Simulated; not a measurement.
# Gd3NIn, B3LYP5: a self-consistent calculation at fixed positions

Program: an electronic-structure code (development build), plane waves with its own PAW datasets. The cell is strained, with displaced atoms. It was generated, and needn't be a real material.

## Input

Lengths are in Å, energies in eV and positions fractional. Keys for the starting density, mixing and convergence are left out.

```yaml
crystal:
  lattice:
    - [4.827599, -0.0024, -0.003949]
    - [-0.0024, 4.803469, -0.018721]
    - [-0.003949, -0.018721, 4.906808]
  atoms:
    - { symbol: Gd, position: [0.494795, 0.496412, 0.003773], spin: 7.0 }
    - { symbol: Gd, position: [0.014189, 0.470671, 0.489644], spin: 7.0 }
    - { symbol: Gd, position: [0.530565, 0.995953, 0.47204], spin: 7.0 }
    - { symbol: "N", position: [0.479831, 0.525657, 0.524186] }
    - { symbol: In, position: [0.998111, 0.958545, 0.003923] }
kpoints:
  mp_grid: { grid: [2, 2, 2], shift: [0, 0, 0] }
magnetization:
  spin_polarized: true
scf:
  occupations: { method: fermi_dirac }
hamiltonian:
  pseudopotentials: { kind: paw }
  xc: b3lyp5
basis:
  ecutwfc: 420
```

## Result

The hybrid ran on the mesh above. Its free energy and density were then corrected to a 4×4×4 mesh, by adding the change that a BLYP run showed between the two meshes.

- Free energy: -34013.5551 eV per cell, -6802.7110 eV per atom (its zero depends on the PAW datasets)
- Valence electrons: 72
- k-points at the start of the run: 8
- Spin: collinear
- Total spin moment of the cell: about 21.6 μB

Electrons near each atom are the smooth valence density's integral over a sphere (radii in Å: Gd 1.40, N 1.02, In 1.40). The spheres may overlap, only waves up to 11 Å⁻¹ are summed, and the values aren't ionic charges. The spin moments are the program's own, from other spheres that don't overlap.

| Atom | Electrons | Spin moment, μB |
|---|---|---|
| Gd 1 | 15.78 | 6.93 |
| Gd 2 | 15.83 | 6.91 |
| Gd 3 | 15.81 | 6.92 |
| N 4 | 4.94 | -0.10 |
| In 5 | 11.62 | -0.07 |

Long-wave Fourier components of the smooth valence density, as its integral over the cell times exp(-iG·r), in electrons:

| h k l | d, Å | Re | Im |
|---|---|---|---|
| 0 0 1 | 4.907 | -7.83 | -3.34 |
| 1 0 0 | 4.828 | -7.78 | 0.54 |
| 0 1 0 | 4.803 | -8.13 | 0.87 |
| 0 1 -1 | 3.446 | 0.57 | 4.93 |
| 1 0 -1 | 3.444 | 0.08 | -1.61 |
| 1 0 1 | 3.438 | 0.85 | -0.21 |
| 0 1 1 | 3.419 | 0.29 | 1.31 |
| 1 -1 0 | 3.407 | 1.11 | 4.72 |
| 1 1 0 | 3.403 | 0.72 | 3.59 |
| 1 1 -1 | 2.805 | 32.1 | -0.54 |
| 1 -1 1 | 2.804 | 32.5 | -4.95 |
| 1 -1 -1 | 2.793 | 31.7 | -9.62 |
| 1 1 1 | 2.788 | 32.5 | 4.30 |
| 0 0 2 | 2.453 | 33.9 | 2.44 |

This state isn't known to be the ground state.
